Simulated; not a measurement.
# Tb2Co2AlC, PBE +U: a self-consistent calculation at fixed positions

Program: an electronic-structure code (development build), plane waves with its own PAW datasets. The cell is a known structure type with other elements put in, then strained and with its atoms displaced. It was generated, and needn't be a real material.

## Input

Lengths are in Å, energies in eV and positions fractional. Keys for the starting density, mixing and convergence are left out.

```yaml
crystal:
  lattice:
    - [-1.916747, 2.964791, 4.325739]
    - [4.055099, -0.04389, 0.131521]
    - [1.852591, 3.043842, -4.40845]
  atoms:
    - { symbol: Tb, position: [0.218225, 0.696292, 0.814284] }
    - { symbol: Tb, position: [0.813308, 0.284054, 0.1814] }
    - { symbol: Co, position: [0.281168, 0.991207, 0.2829] }
    - { symbol: Co, position: [0.724597, 0.978367, 0.718561] }
    - { symbol: Al, position: [0.498379, 0.502296, 0.499493] }
    - { symbol: C, position: [0.006658, 0.991627, 0.023605] }
kpoints:
  mp_grid: { grid: [4, 5, 4], shift: [0.0, 0.5, 0.5] }
magnetization:
  spin_polarized: true
scf:
  occupations: { method: fermi_dirac }
hamiltonian:
  pseudopotentials: { kind: paw }
  xc: pbe
  hubbard:
    projectors: all-electron-ortho-atomic
    sites:
      - { species: Co, l: d, u_eff: 4.78 }
      - { species: Tb, l: f, u_eff: 3.63 }
total_charge: -1
basis:
  ecutwfc: 420
```

## Result

- Free energy: -30909.5065 eV per cell, -5151.5844 eV per atom (its zero depends on the PAW datasets)
- Energy extrapolated to zero smearing: -30909.4397 eV per cell
- Valence electrons: 80
- k-points at the start of the run: 40
- Spin: collinear
- Total spin moment of the cell: about 13.2 μB

Electrons near each atom are the smooth valence density's integral over a sphere (radii in Å: Tb 1.40, Co 1.39, Al 1.40, C 1.06). The spheres may overlap, only waves up to 11 Å⁻¹ are summed, and the values aren't ionic charges. The spin moments are the program's own, from other spheres that don't overlap.

| Atom | Electrons | Spin moment, μB |
|---|---|---|
| Tb 1 | 16.78 | 6.08 |
| Tb 2 | 16.84 | 5.99 |
| Co 3 | 17.66 | -0.85 |
| Co 4 | 17.25 | 1.32 |
| Al 5 | 2.42 | -0.02 |
| C 6 | 4.33 | -0.03 |

Long-wave Fourier components of the smooth valence density, as its integral over the cell times exp(-iG·r), in electrons:

| h k l | d, Å | Re | Im |
|---|---|---|---|
| 0 0 1 | 5.032 | 7.94 | -0.33 |
| 1 0 0 | 4.909 | 5.19 | -0.96 |
| 1 0 -1 | 4.425 | 12.2 | 2.48 |
| 0 1 0 | 3.774 | 22.3 | 2.40 |
| 1 -1 -1 | 3.595 | 18.1 | -0.93 |
| 1 -1 0 | 3.389 | -24.9 | 4.19 |
| 0 1 1 | 3.326 | -27.4 | -2.77 |
| 1 0 1 | 3.003 | 2.10 | -1.84 |
| 0 1 -1 | 2.784 | 15.2 | 0.85 |
| 1 1 0 | 2.708 | 15.0 | -1.12 |
| 1 0 -2 | 2.676 | -22.3 | 2.97 |
| 2 0 -1 | 2.620 | -18.8 | 3.86 |
| 1 -1 -2 | 2.611 | 9.13 | -1.34 |
| 2 -1 -1 | 2.605 | 14.1 | -3.68 |

A later search on this cell and these settings reached a lower state, so the state above isn't the ground state. An open f shell has many self-consistent states, and a run often ends in a higher one.
